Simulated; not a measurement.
# O9Nb2Yb2Ca3, PBEsol +U: a self-consistent calculation at fixed positions

Program: an electronic-structure code (development build), plane waves with its own PAW datasets. The cell is a known structure type with other elements put in, then strained and with its atoms displaced. It was generated, and needn't be a real material.

## Input

Lengths are in Å, energies in eV and positions fractional. Keys for the starting density, mixing and convergence are left out.

```yaml
crystal:
  lattice:
    - [2.719195, 4.924082, -0.021346]
    - [-2.906835, 5.032416, -0.03218]
    - [-2.829377, 1.671046, 7.930625]
  atoms:
    - { symbol: O, position: [0.188683, 0.053601, 0.300925] }
    - { symbol: O, position: [0.82805, 0.867893, 0.340235] }
    - { symbol: O, position: [0.373571, 0.458444, 0.312578] }
    - { symbol: O, position: [0.188603, 0.954527, 0.682829] }
    - { symbol: O, position: [0.601911, 0.175509, 0.656234] }
    - { symbol: O, position: [0.777731, 0.540045, 0.695174] }
    - { symbol: O, position: [0.300891, 0.753467, 0.960643] }
    - { symbol: O, position: [0.970449, 0.310528, 0.99622] }
    - { symbol: O, position: [0.701445, 0.042084, 0.995139] }
    - { symbol: Nb, position: [0.046667, 0.894085, 0.169189] }
    - { symbol: Nb, position: [0.914424, 0.171762, 0.800426] }
    - { symbol: Yb, position: [0.177201, 0.587764, 0.627392] }
    - { symbol: Yb, position: [0.826339, 0.365266, 0.417068] }
    - { symbol: Ca, position: [0.342239, 0.25277, 0.103708] }
    - { symbol: Ca, position: [0.677983, 0.751733, 0.865651] }
    - { symbol: Ca, position: [0.511372, 0.012824, 0.484927] }
kpoints:
  mp_grid: { grid: [4, 4, 3], shift: [0.5, 0.0, 0.0] }
magnetization:
  spin_polarized: false
scf:
  occupations: { method: fermi_dirac, width: 0.0444 }
hamiltonian:
  pseudopotentials: { kind: paw }
  xc: pbesol
  hubbard:
    projectors: all-electron-ortho-atomic
    sites:
      - { species: Nb, l: d, u_eff: 2.86 }
      - { species: Yb, l: f, u_eff: 4.33 }
basis:
  ecutwfc: 420
```

## Result

- Free energy: -46783.2201 eV per cell, -2923.9513 eV per atom (its zero depends on the PAW datasets)
- Energy extrapolated to zero smearing: -46783.2195 eV per cell
- Valence electrons: 158
- k-points at the start of the run: 24
- Spin: not polarised

Electrons near each atom are the smooth valence density's integral over a sphere (radii in Å: O 0.95, Nb 1.40, Yb 1.40, Ca 1.40). The spheres may overlap, only waves up to 11 Å⁻¹ are summed, and the values aren't ionic charges.

| Atom | Electrons |
|---|---|
| O 1 | 5.70 |
| O 2 | 5.72 |
| O 3 | 5.64 |
| O 4 | 5.70 |
| O 5 | 5.70 |
| O 6 | 5.91 |
| O 7 | 5.59 |
| O 8 | 5.75 |
| O 9 | 5.72 |
| Nb 10 | 11.63 |
| Nb 11 | 12.27 |
| Yb 12 | 22.19 |
| Yb 13 | 22.15 |
| Ca 14 | 8.89 |
| Ca 15 | 8.97 |
| Ca 16 | 8.98 |

Eigenvalues of the Hubbard occupation matrices (for one spin):

- Nb 10 4d: 0.25 0.26 0.30 0.32 0.50
- Nb 11 4d: 0.26 0.27 0.29 0.33 0.56
- Yb 12 4f: 0.98 0.99 0.99 0.99 1.00 1.00 1.00
- Yb 13 4f: 0.99 0.99 0.99 0.99 1.00 1.00 1.00

Long-wave Fourier components of the smooth valence density, as its integral over the cell times exp(-iG·r), in electrons:

| h k l | d, Å | Re | Im |
|---|---|---|---|
| 0 0 1 | 7.945 | -19.1 | 7.76 |
| 1 1 0 | 4.881 | 12.8 | 0.80 |
| 0 1 1 | 4.864 | 9.38 | -4.58 |
| 1 0 0 | 4.720 | 21.7 | 3.29 |
| 0 1 0 | 4.606 | -1.53 | -9.91 |
| 1 1 1 | 4.574 | -3.21 | -2.65 |
| 1 0 -1 | 4.470 | -2.11 | -4.10 |
| 0 0 2 | 3.972 | 1.08 | -0.67 |
| 1 1 -1 | 3.839 | 2.49 | -0.64 |
| 0 1 2 | 3.804 | 6.53 | -4.67 |
| 1 0 1 | 3.742 | -2.66 | -2.81 |
| 0 1 -1 | 3.457 | 29.5 | 12.6 |
| 1 1 2 | 3.424 | 26.2 | -2.71 |
| 1 0 -2 | 3.392 | 28.6 | 10.5 |

This state isn't known to be the ground state.
